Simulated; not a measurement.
# RhLiO2, a composed functional: a self-consistent calculation at fixed positions

Program: an electronic-structure code (development build), plane waves with its own PAW datasets. The cell is strained, with displaced atoms. It was generated, and needn't be a real material.

## Input

Lengths are in Å, energies in eV and positions fractional. Keys for the starting density, mixing and convergence are left out.

```yaml
crystal:
  lattice:
    - [3.078582, 0.007866, -0.005489]
    - [-1.532479, 2.664052, 0.014806]
    - [-1.545683, 0.907378, 4.885411]
  atoms:
    - { symbol: Rh, position: [0.039965, 0.017304, 0.997688], spin: 1.0 }
    - { symbol: Li, position: [0.485603, 0.487889, 0.489521], spin: 0.0 }
    - { symbol: O, position: [0.215782, 0.765328, 0.736845], spin: 0.0 }
    - { symbol: O, position: [0.720831, 0.240662, 0.232718], spin: 0.0 }
kpoints:
  mp_grid: { grid: [4, 4, 2], shift: [0, 0, 0] }
magnetization:
  spin_polarized: true
scf:
  occupations: { method: fermi_dirac }
hamiltonian:
  pseudopotentials: { kind: paw }
  xc: { exchange: pbe, correlation: pbe, exx: { coeff: 0.1 } }
basis:
  ecutwfc: 420
```

## Result

The hybrid ran on the mesh above. Its free energy and density were then corrected to a 7×7×4 mesh, by adding the change that a PBE run showed between the two meshes.

- Free energy: -7742.4522 eV per cell, -1935.6130 eV per atom (its zero depends on the PAW datasets)
- Valence electrons: 32
- k-points at the start of the run: 20
- Spin: collinear, with every site's spin moment under 0.01 μB

Electrons near each atom are the smooth valence density's integral over a sphere (radii in Å: Rh 1.40, Li 1.40, O 0.95). The spheres may overlap, only waves up to 11 Å⁻¹ are summed, and the values aren't ionic charges.

| Atom | Electrons |
|---|---|
| Rh 1 | 16.33 |
| Li 2 | 3.13 |
| O 3 | 5.62 |
| O 4 | 5.65 |

Long-wave Fourier components of the smooth valence density, as the integral over the cell of the density times exp(-iG·r), in electrons:

| h k l | d, Å | Re | Im |
|---|---|---|---|
| 0 0 1 | 4.878 | 11.7 | 0.08 |
| 1 0 0 | 2.630 | 7.53 | -2.44 |
| 1 -1 -1 | 2.621 | 6.70 | -1.45 |
| 0 1 0 | 2.620 | 8.25 | -1.15 |
| 0 1 1 | 2.514 | 2.92 | -1.21 |
| 1 0 -1 | 2.509 | 2.64 | -3.15 |
| 1 -1 0 | 2.494 | 3.01 | -2.94 |
| 0 0 2 | 2.439 | 2.99 | -0.98 |
| 1 -1 -2 | 2.160 | 15.4 | -1.27 |
| 1 0 1 | 2.160 | 15.1 | 0.38 |
| 0 1 -1 | 2.147 | 15.3 | -1.63 |
| 0 1 2 | 1.981 | 4.62 | -0.94 |
| 1 0 -2 | 1.972 | 4.64 | -1.77 |
| 1 -1 1 | 1.961 | 5.50 | -0.80 |

This state isn't known to be the ground state.
